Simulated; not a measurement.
# Cd, a composed functional: a self-consistent calculation at fixed positions

Program: an electronic-structure code (development build), plane waves with its own PAW datasets. The system is an isolated atom, molecule or cluster in a periodic box.

## Input

Lengths are in Å, energies in eV and positions fractional. Keys for the starting density, mixing and convergence are left out.

```yaml
crystal:
  lattice:
    - [8.428148, 0.0, 0.0]
    - [0.0, 11.207466, 0.0]
    - [0.0, 0.0, 8.269724]
  atoms:
    - { symbol: Cd, position: [0.176058, 0.251216, 0.384516] }
kpoints:
  mp_grid: { grid: [1, 1, 1], shift: [0.0, 0.0, 0.0] }
magnetization:
  spin_polarized: false
scf:
  occupations: { method: fermi_dirac }
  lower_state_search: "off"
hamiltonian:
  pseudopotentials: { kind: paw }
  xc: { exchange: { pbe: 0.46, rpw86: 0.54 }, correlation: lda }
basis:
  ecutwfc: 420
```

## Result

- Free energy: -8334.7907 eV per cell, -8334.7907 eV per atom (its zero depends on the PAW datasets)
- Energy extrapolated to zero smearing: -8334.7907 eV per cell
- Valence electrons: 20
- k-points at the start of the run: 1
- Spin: not polarised

Electrons near each atom are the smooth valence density's integral over a sphere (radii in Å: Cd 1.40). The spheres may overlap, only waves up to 11 Å⁻¹ are summed, and the values aren't ionic charges.

| Atom | Electrons |
|---|---|
| Cd 1 | 18.59 |

Long-wave Fourier components of the smooth valence density, as its integral over the cell times exp(-iG·r), in electrons:

| h k l | d, Å | Re | Im |
|---|---|---|---|
| 0 1 0 | 11.207 | -0.15 | -19.3 |
| 1 0 0 | 8.428 | 8.44 | -16.8 |
| 0 0 1 | 8.270 | -14.1 | -12.5 |
| 1 1 0 | 6.736 | -16.4 | -8.05 |
| 1 -1 0 | 6.736 | 16.2 | 8.30 |
| 0 1 1 | 6.654 | -12.0 | 13.7 |
| 0 1 -1 | 6.654 | 12.2 | 13.5 |
| 1 0 1 | 5.903 | -16.5 | 6.60 |
| 1 0 -1 | 5.903 | 4.59 | 17.2 |
| 0 2 0 | 5.604 | -17.6 | 0.27 |
| 1 1 1 | 5.223 | 6.53 | 16.0 |
| 1 1 -1 | 5.223 | 16.6 | -4.58 |
| 1 -1 1 | 5.223 | -6.29 | -16.1 |
| 1 -1 -1 | 5.223 | -16.7 | 4.33 |

This state isn't known to be the ground state.
